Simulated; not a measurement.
# Yb2Te2, PBE: a self-consistent calculation at fixed positions

Program: an electronic-structure code (development build), plane waves with its own PAW datasets. The cell matches entry 1010893 of the Crystallography Open Database, at 0.975 times its volume per atom.

## Input

Lengths are in Å, energies in eV and positions fractional. Keys for the starting density, mixing and convergence are left out.

```yaml
crystal:
  lattice:
    - [3.14299442, 3.14299442, 6.28598883]
    - [-3.14299442, 3.14299442, 0.0]
    - [3.14299442, 3.14299442, 0.0]
  atoms:
    - { symbol: Yb, position: [0.0, 0.0, 0.0] }
    - { symbol: Yb, position: [0.5, 0.5, 0.0] }
    - { symbol: Te, position: [0.0, 0.5, 0.5] }
    - { symbol: Te, position: [0.5, 0.0, 0.5] }
kpoints:
  mp_grid: { grid: [3, 4, 5], shift: [0.0, 0.0, 0.5] }
magnetization:
  spin_polarized: true
scf:
  occupations: { method: gaussian, width: 0.1235 }
hamiltonian:
  pseudopotentials: { kind: paw }
  xc: pbe
basis:
  ecutwfc: 420
```

## Result

- Free energy: -41556.0532 eV per cell, -10389.0133 eV per atom (its zero depends on the PAW datasets)
- Energy extrapolated to zero smearing: -41556.0483 eV per cell
- Valence electrons: 80
- k-points at the start of the run: 24
- Spin: collinear, with every site's spin moment under 0.01 μB

Electrons near each atom are the smooth valence density's integral over a sphere (radii in Å: Yb 1.40, Te 1.40). The spheres may overlap, only waves up to 11 Å⁻¹ are summed, and the values aren't ionic charges.

| Atom | Electrons |
|---|---|
| Yb 1 | 22.03 |
| Yb 2 | 22.03 |
| Te 3 | 14.28 |
| Te 4 | 14.28 |

Long-wave Fourier components of the smooth valence density, as its integral over the cell times exp(-iG·r), in electrons:

| h k l | d, Å | Re | Im |
|---|---|---|---|
| 0 0 1 | 3.629 | 14.4 | 0.00 |
| 1 1 0 | 3.629 | 14.4 | 0.00 |
| 1 -1 0 | 3.629 | 14.4 | 0.00 |
| 2 0 1 | 3.629 | 14.4 | 0.00 |
| 1 1 1 | 3.143 | 53.4 | 0.00 |
| 1 -1 1 | 3.143 | 53.4 | 0.00 |
| 2 0 0 | 3.143 | 53.4 | 0.00 |
| 0 2 0 | 2.222 | 40.2 | 0.00 |
| 2 0 2 | 2.222 | 40.2 | 0.00 |
| 1 1 -1 | 2.222 | 40.2 | 0.00 |
| 1 -1 -1 | 2.222 | 40.2 | 0.00 |
| 3 1 1 | 2.222 | 40.2 | 0.00 |
| 3 -1 1 | 2.222 | 40.2 | 0.00 |
| 0 2 1 | 1.895 | 11.6 | 0.00 |

This state isn't known to be the ground state.
